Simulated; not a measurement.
# BrSe, r2SCAN: a self-consistent calculation at fixed positions

Program: an electronic-structure code (development build), plane waves with its own PAW datasets. The cell is a known structure type with other elements put in, at an estimated volume. It was generated, and needn't be a real material.

## Input

Lengths are in Å, energies in eV and positions fractional. Keys for the starting density, mixing and convergence are left out.

```yaml
crystal:
  lattice:
    - [0.0, 3.052388, 3.052388]
    - [3.052388, 0.0, 3.052388]
    - [3.052388, 3.052388, 0.0]
  atoms:
    - { symbol: Br, position: [0.0, 0.0, 0.0] }
    - { symbol: Se, position: [0.5, 0.5, 0.5] }
kpoints:
  mp_grid: { grid: [5, 5, 5], shift: [0.0, 0.0, 0.0] }
magnetization:
  spin_polarized: false
scf:
  occupations: { method: fermi_dirac }
  lower_state_search: "off"
hamiltonian:
  pseudopotentials: { kind: paw }
  xc: r2scan
basis:
  ecutwfc: 500
```

## Result

- Free energy: -8269.7029 eV per cell, -4134.8515 eV per atom (its zero depends on the PAW datasets)
- Energy extrapolated to zero smearing: -8269.6731 eV per cell
- Valence electrons: 23
- k-points at the start of the run: 10
- Spin: not polarised

Electrons near each atom are the smooth valence density's integral over a sphere (radii in Å: Br 1.40, Se 1.40). The spheres may overlap, only waves up to 11 Å⁻¹ are summed, and the values aren't ionic charges.

| Atom | Electrons |
|---|---|
| Br 1 | 5.82 |
| Se 2 | 14.53 |

Long-wave Fourier components of the smooth valence density, as its integral over the cell times exp(-iG·r), in electrons:

| h k l | d, Å | Re | Im |
|---|---|---|---|
| 1 1 1 | 3.525 | -8.25 | 0.00 |
| 0 0 1 | 3.525 | -8.25 | 0.00 |
| 0 1 0 | 3.525 | -8.25 | 0.00 |
| 1 0 0 | 3.525 | -8.25 | 0.00 |
| 0 1 1 | 3.052 | 13.7 | 0.00 |
| 1 0 1 | 3.052 | 13.7 | 0.00 |
| 1 1 0 | 3.052 | 13.7 | 0.00 |
| 1 1 2 | 2.158 | 9.43 | 0.00 |
| 1 -1 0 | 2.158 | 9.43 | 0.00 |
| 0 1 -1 | 2.158 | 9.43 | 0.00 |
| 1 0 -1 | 2.158 | 9.43 | 0.00 |
| 1 2 1 | 2.158 | 9.43 | 0.00 |
| 2 1 1 | 2.158 | 9.43 | 0.00 |
| 0 2 1 | 1.841 | -6.72 | 0.00 |

This state isn't known to be the ground state.
